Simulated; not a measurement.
# FeS2, r2SCAN with spin-orbit coupling: a self-consistent calculation at fixed positions

Program: an electronic-structure code (development build), plane waves with its own PAW datasets. The cell is a known structure type with other elements put in, then strained and with its atoms displaced. It was generated, and needn't be a real material.

## Input

Lengths are in Å, energies in eV and positions fractional. Keys for the starting density, mixing and convergence are left out.

```yaml
crystal:
  lattice:
    - [1.636597, 2.974089, -0.069799]
    - [-1.603152, 2.954779, -0.066243]
    - [-0.005689, -0.125648, 5.59146]
  atoms:
    - { symbol: Fe, position: [0.998748, 0.984539, 0.980589], spin: 4, spin_axis: [-0.50991, 0.73015, 0.45484] }
    - { symbol: S, position: [0.378395, 0.33365, 0.238939] }
    - { symbol: S, position: [0.639081, 0.663197, 0.725188] }
kpoints:
  mp_grid: { grid: [6, 6, 3], shift: [0.5, 0.5, 0.5] }
magnetization:
  noncollinear: true
  spin_orbit: true
scf:
  occupations: { method: fermi_dirac }
hamiltonian:
  pseudopotentials: { kind: paw_fr }
  xc: r2scan
basis:
  ecutwfc: 500
```

## Result

- Free energy: -6296.3184 eV per cell, -2098.7728 eV per atom (its zero depends on the PAW datasets)
- Energy extrapolated to zero smearing: -6296.2784 eV per cell
- Valence electrons: 28
- k-points at the start of the run: 108
- Spin: spinor wavefunctions
- Total spin moment of the cell: about (-1.4, 2.1, 1.3) μB

Electrons near each atom are the smooth valence density's integral over a sphere (radii in Å: Fe 1.40, S 1.32). The spheres may overlap, only waves up to 11 Å⁻¹ are summed, and the values aren't ionic charges. The spin moments are the program's own, under a smooth weight round each atom that overlaps its neighbours', so an atom can show some of a neighbour's spin and they needn't add up to the total.

| Atom | Electrons | Spin moment (x, y, z), μB |
|---|---|---|
| Fe 1 | 15.60 | -1.40, 2.00, 1.25 |
| S 2 | 5.24 | -0.01, 0.02, 0.01 |
| S 3 | 5.25 | -0.01, 0.01, 0.01 |

Long-wave Fourier components of the smooth valence density, as the integral over the cell of the density times exp(-iG·r), in electrons:

| h k l | d, Å | Re | Im |
|---|---|---|---|
| 0 0 1 | 5.587 | 13.7 | 1.68 |
| 1 1 0 | 2.962 | 9.77 | 1.24 |
| 1 0 0 | 2.856 | 7.78 | 0.27 |
| 0 1 0 | 2.829 | 8.52 | 1.04 |
| 0 0 2 | 2.793 | 6.13 | 1.61 |
| 1 1 -1 | 2.668 | 6.67 | 0.46 |
| 1 1 1 | 2.569 | 13.6 | 2.56 |
| 1 0 -1 | 2.568 | 13.0 | -1.63 |
| 0 1 -1 | 2.544 | 13.4 | -0.58 |
| 1 0 1 | 2.519 | 7.50 | 1.17 |
| 0 1 1 | 2.503 | 6.87 | 1.84 |
| 1 1 -2 | 2.080 | 9.15 | -1.34 |
| 1 0 -2 | 2.021 | 9.18 | -2.25 |
| 0 1 -2 | 2.008 | 9.00 | -1.38 |

This state isn't known to be the ground state.
